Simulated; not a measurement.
# Sc2Sb2, PBE: a self-consistent calculation at fixed positions

Program: an electronic-structure code (development build), plane waves with its own PAW datasets. The cell is strained, with displaced atoms. It was generated, and needn't be a real material.

## Input

Lengths are in Å, energies in eV and positions fractional. Keys for the starting density, mixing and convergence are left out.

```yaml
crystal:
  lattice:
    - [-2.811418, 0.030147, 2.801116]
    - [2.927811, -0.035611, 2.917509]
    - [-0.065758, 5.856072, -0.005464]
  atoms:
    - { symbol: Sc, position: [0.988955, 0.039239, 0.503725] }
    - { symbol: Sc, position: [0.508378, 0.463473, 0.977402] }
    - { symbol: Sb, position: [0.068762, 0.032303, 0.001189] }
    - { symbol: Sb, position: [0.497633, 0.528501, 0.552357] }
kpoints:
  mp_grid: { grid: [5, 4, 3], shift: [0.5, 0.0, 0.5] }
magnetization:
  spin_polarized: false
scf:
  occupations: { method: fermi_dirac }
  lower_state_search: "off"
hamiltonian:
  pseudopotentials: { kind: paw }
  xc: pbe
basis:
  ecutwfc: 420
```

## Result

- Free energy: -17243.0224 eV per cell, -4310.7556 eV per atom (its zero depends on the PAW datasets)
- Energy extrapolated to zero smearing: -17243.0135 eV per cell
- Valence electrons: 52
- k-points at the start of the run: 31
- Spin: not polarised

Electrons near each atom are the smooth valence density's integral over a sphere (radii in Å: Sc 1.40, Sb 1.40). The spheres may overlap, only waves up to 11 Å⁻¹ are summed, and the values aren't ionic charges.

| Atom | Electrons |
|---|---|
| Sc 1 | 9.53 |
| Sc 2 | 9.79 |
| Sb 3 | 13.42 |
| Sb 4 | 13.43 |

Long-wave Fourier components of the smooth valence density, as the integral over the cell of the density times exp(-iG·r), in electrons:

| h k l | d, Å | Re | Im |
|---|---|---|---|
| 0 0 1 | 5.855 | 0.63 | 5.59 |
| 0 1 0 | 4.133 | -0.12 | -4.03 |
| 1 0 0 | 3.968 | -1.05 | -3.79 |
| 0 1 -1 | 3.404 | 5.70 | 0.49 |
| 0 1 1 | 3.349 | 5.03 | -7.51 |
| 1 0 1 | 3.308 | 4.31 | -8.07 |
| 1 0 -1 | 3.263 | 4.37 | -0.03 |
| 0 0 2 | 2.928 | 27.7 | -4.02 |
| 1 -1 0 | 2.867 | 28.3 | -0.11 |
| 1 1 0 | 2.857 | 27.1 | -6.45 |
| 1 -1 1 | 2.598 | 0.08 | -3.08 |
| 1 1 -1 | 2.569 | -1.33 | -4.82 |
| 1 1 1 | 2.567 | -0.79 | 1.90 |
| 1 -1 -1 | 2.552 | 0.72 | -9.62 |

This state isn't known to be the ground state.
